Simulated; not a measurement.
# NS2Cl6Sb, LC-ωPBE: a self-consistent calculation at fixed positions

Program: an electronic-structure code (development build), plane waves with its own PAW datasets. The cell is strained, with displaced atoms. It was generated, and needn't be a real material.

## Input

Lengths are in Å, energies in eV and positions fractional. Keys for the starting density, mixing and convergence are left out.

```yaml
crystal:
  lattice:
    - [0.002395, -0.010569, 7.121305]
    - [4.646026, -3.993395, 3.568189]
    - [4.643203, 3.992896, -3.565039]
  atoms:
    - { symbol: "N", position: [0.985014, 0.500171, 0.501674] }
    - { symbol: S, position: [0.188189, 0.307096, 0.691939] }
    - { symbol: S, position: [0.798107, 0.704323, 0.314772] }
    - { symbol: Cl, position: [0.298163, 0.694724, 0.297589] }
    - { symbol: Cl, position: [0.690129, 0.296901, 0.700075] }
    - { symbol: Sb, position: [0.006154, 0.015956, 0.991182] }
    - { symbol: Cl, position: [0.23703, 0.181891, 0.188343] }
    - { symbol: Cl, position: [0.239437, 0.829587, 0.826635] }
    - { symbol: Cl, position: [0.752675, 0.186135, 0.186767] }
    - { symbol: Cl, position: [0.770719, 0.817726, 0.823223] }
kpoints:
  mp_grid: { grid: [2, 2, 2], shift: [0, 0, 0] }
magnetization:
  spin_polarized: false
scf:
  occupations: { method: fermi_dirac }
hamiltonian:
  pseudopotentials: { kind: paw }
  xc: lc_wpbe
total_charge: 1
basis:
  ecutwfc: 420
```

## Result

The hybrid ran on the mesh above. Its free energy and density were then corrected to a 4×3×3 mesh, by adding the change that a PBE run showed between the two meshes.

- Free energy: -15161.4557 eV per cell, -1516.1456 eV per atom (its zero depends on the PAW datasets)
- Valence electrons: 73
- k-points at the start of the run: 8
- Spin: not polarised

Electrons near each atom are the smooth valence density's integral over a sphere (radii in Å: N 1.02, S 1.32, Cl 1.28, Sb 1.40). The spheres may overlap, only waves up to 11 Å⁻¹ are summed, and the values aren't ionic charges.

| Atom | Electrons |
|---|---|
| N 1 | 5.17 |
| S 2 | 5.52 |
| S 3 | 5.43 |
| Cl 4 | 6.05 |
| Cl 5 | 6.21 |
| Sb 6 | 13.15 |
| Cl 7 | 6.24 |
| Cl 8 | 6.26 |
| Cl 9 | 6.15 |
| Cl 10 | 6.18 |

Long-wave Fourier components of the smooth valence density, as its integral over the cell times exp(-iG·r), in electrons:

| h k l | d, Å | Re | Im |
|---|---|---|---|
| 0 1 0 | 6.052 | 11.5 | -1.47 |
| 0 0 1 | 6.051 | 11.0 | 0.38 |
| 1 1 0 | 5.654 | 11.1 | -1.43 |
| 1 0 -1 | 5.650 | 11.3 | -2.35 |
| 1 1 -1 | 5.320 | 17.5 | -1.82 |
| 1 0 0 | 5.304 | 17.1 | 0.08 |
| 0 1 1 | 4.645 | 19.8 | 0.20 |
| 0 1 -1 | 3.988 | 20.1 | -1.39 |
| 2 1 -1 | 3.561 | 10.5 | -0.64 |
| 1 2 0 | 3.500 | 11.7 | -2.66 |
| 1 0 -2 | 3.498 | 12.3 | -1.47 |
| 1 1 1 | 3.495 | 12.3 | -0.73 |
| 1 -1 -1 | 3.494 | 10.9 | -0.16 |
| 1 2 -1 | 3.262 | 3.52 | -3.90 |

This state isn't known to be the ground state.
